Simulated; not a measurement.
# O3Cu2Sr, PBE +U: a self-consistent calculation at fixed positions

Program: an electronic-structure code (development build), plane waves with its own PAW datasets. The cell matches entry 4124613 of the Crystallography Open Database, at 0.977 times its volume per atom.

## Input

Lengths are in Å, energies in eV and positions fractional. Keys for the starting density, mixing and convergence are left out.

```yaml
crystal:
  lattice:
    - [1.95060358, 5.73719486, 0.0]
    - [1.95060358, -5.73719486, 0.0]
    - [0.0, 0.0, -3.46586527]
  atoms:
    - { symbol: O, position: [0.5, 0.5, 0.0] }
    - { symbol: Cu, position: [0.3342, 0.6658, 0.0], spin: 1.0 }
    - { symbol: Cu, position: [0.6658, 0.3342, 0.0], spin: -1.0 }
    - { symbol: O, position: [0.1699, 0.8301, 0.0] }
    - { symbol: O, position: [0.8301, 0.1699, 0.0] }
    - { symbol: Sr, position: [0.0, 0.0, 0.5] }
kpoints:
  mp_grid: { grid: [5, 5, 5], shift: [0.5, 0.5, 0.5] }
magnetization:
  spin_polarized: true
scf:
  occupations: { method: fermi_dirac }
hamiltonian:
  pseudopotentials: { kind: paw }
  xc: pbe
  hubbard:
    projectors: all-electron-ortho-atomic
    sites: [{ species: Cu, l: d, u_eff: 2.84 }]
basis:
  ecutwfc: 420
```

## Result

- Free energy: -18496.0120 eV per cell, -3082.6687 eV per atom (its zero depends on the PAW datasets)
- Energy extrapolated to zero smearing: -18495.9793 eV per cell
- Valence electrons: 66
- k-points at the start of the run: 27
- Spin: collinear
- Total spin moment of the cell: about -0.5 μB

Electrons near each atom are the smooth valence density's integral over a sphere (radii in Å: O 0.95, Cu 1.40, Sr 1.40). The spheres may overlap, only waves up to 11 Å⁻¹ are summed, and the values aren't ionic charges. The spin moments are the program's own, from other spheres that don't overlap.

| Atom | Electrons | Spin moment, μB |
|---|---|---|
| O 1 | 5.70 | -0.02 |
| Cu 2 | 19.29 | -0.16 |
| Cu 3 | 19.29 | -0.16 |
| O 4 | 5.67 | -0.06 |
| O 5 | 5.67 | -0.06 |
| Sr 6 | 8.16 | 0.00 |

Long-wave Fourier components of the smooth valence density, as its integral over the cell times exp(-iG·r), in electrons:

| h k l | d, Å | Re | Im |
|---|---|---|---|
| 1 -1 0 | 5.737 | -9.70 | 0.00 |
| 1 0 0 | 3.694 | -10.2 | 0.00 |
| 0 1 0 | 3.694 | -10.2 | 0.00 |
| 0 0 1 | 3.466 | 39.8 | 0.00 |
| 1 -1 1 | 2.967 | -18.9 | 0.00 |
| 1 -1 -1 | 2.967 | -18.9 | 0.00 |
| 2 -2 0 | 2.869 | -9.61 | 0.00 |
| 2 -1 0 | 2.731 | 19.2 | 0.00 |
| 1 -2 0 | 2.731 | 19.2 | 0.00 |
| 0 1 1 | 2.527 | -17.3 | 0.00 |
| 0 1 -1 | 2.527 | -17.3 | 0.00 |
| 1 0 1 | 2.527 | -17.3 | 0.00 |
| 1 0 -1 | 2.527 | -17.3 | 0.00 |
| 2 -2 1 | 2.210 | -15.2 | 0.00 |

This state isn't known to be the ground state.
